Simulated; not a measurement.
# Cs2NaVCl6, PBE: a self-consistent calculation at fixed positions

Program: an electronic-structure code (development build), plane waves with its own PAW datasets. The cell is strained, with displaced atoms. It was generated, and needn't be a real material.

## Input

Lengths are in Å, energies in eV and positions fractional. Keys for the starting density, mixing and convergence are left out.

```yaml
crystal:
  lattice:
    - [0.008743, 5.193424, 5.211959]
    - [5.159368, 0.023241, 5.197461]
    - [5.190682, 5.21024, -0.008073]
  atoms:
    - { symbol: Cs, position: [0.246596, 0.263912, 0.24681] }
    - { symbol: Cs, position: [0.755165, 0.740324, 0.755112] }
    - { symbol: Na, position: [0.500618, 0.494331, 0.501988] }
    - { symbol: V, position: [0.001506, 0.99867, 0.998121] }
    - { symbol: Cl, position: [0.234716, 0.768466, 0.785894] }
    - { symbol: Cl, position: [0.767065, 0.233585, 0.767792] }
    - { symbol: Cl, position: [0.778487, 0.225931, 0.233087] }
    - { symbol: Cl, position: [0.239223, 0.769176, 0.231374] }
    - { symbol: Cl, position: [0.772921, 0.763152, 0.232105] }
    - { symbol: Cl, position: [0.223666, 0.227716, 0.765229] }
kpoints:
  mp_grid: { grid: [3, 3, 3], shift: [0.0, 0.5, 0.5] }
magnetization:
  spin_polarized: false
scf:
  occupations: { method: fermi_dirac }
  lower_state_search: "off"
hamiltonian:
  pseudopotentials: { kind: paw }
  xc: pbe
basis:
  ecutwfc: 420
```

## Result

- Free energy: -22233.6936 eV per cell, -2223.3694 eV per atom (its zero depends on the PAW datasets)
- Energy extrapolated to zero smearing: -22233.5117 eV per cell
- Valence electrons: 82
- k-points at the start of the run: 14
- Spin: not polarised

Electrons near each atom are the smooth valence density's integral over a sphere (radii in Å: Cs 1.40, Na 1.40, V 1.40, Cl 1.28). The spheres may overlap, only waves up to 11 Å⁻¹ are summed, and the values aren't ionic charges.

| Atom | Electrons |
|---|---|
| Cs 1 | 6.69 |
| Cs 2 | 6.69 |
| Na 3 | 8.23 |
| V 4 | 12.15 |
| Cl 5 | 6.27 |
| Cl 6 | 6.24 |
| Cl 7 | 6.25 |
| Cl 8 | 6.24 |
| Cl 9 | 6.24 |
| Cl 10 | 6.25 |

Long-wave Fourier components of the smooth valence density, as the integral over the cell of the density times exp(-iG·r), in electrons:

| h k l | d, Å | Re | Im |
|---|---|---|---|
| 0 0 1 | 6.014 | 8.15 | 0.08 |
| 1 1 1 | 6.002 | 8.43 | -0.16 |
| 1 0 0 | 5.988 | 8.10 | -0.12 |
| 0 1 0 | 5.966 | 6.50 | -0.12 |
| 1 1 0 | 5.209 | 18.3 | -0.57 |
| 1 0 1 | 5.190 | 18.0 | -0.69 |
| 0 1 1 | 5.170 | 18.4 | 1.44 |
| 2 1 1 | 3.679 | 16.3 | -1.35 |
| 1 0 -1 | 3.678 | 16.5 | -0.53 |
| 1 1 2 | 3.677 | 16.5 | 1.93 |
| 0 1 -1 | 3.674 | 16.1 | 0.85 |
| 1 2 1 | 3.662 | 16.5 | -0.14 |
| 1 -1 0 | 3.649 | 16.2 | 0.05 |
| 1 1 -1 | 3.143 | 0.84 | -0.48 |

This state isn't known to be the ground state.
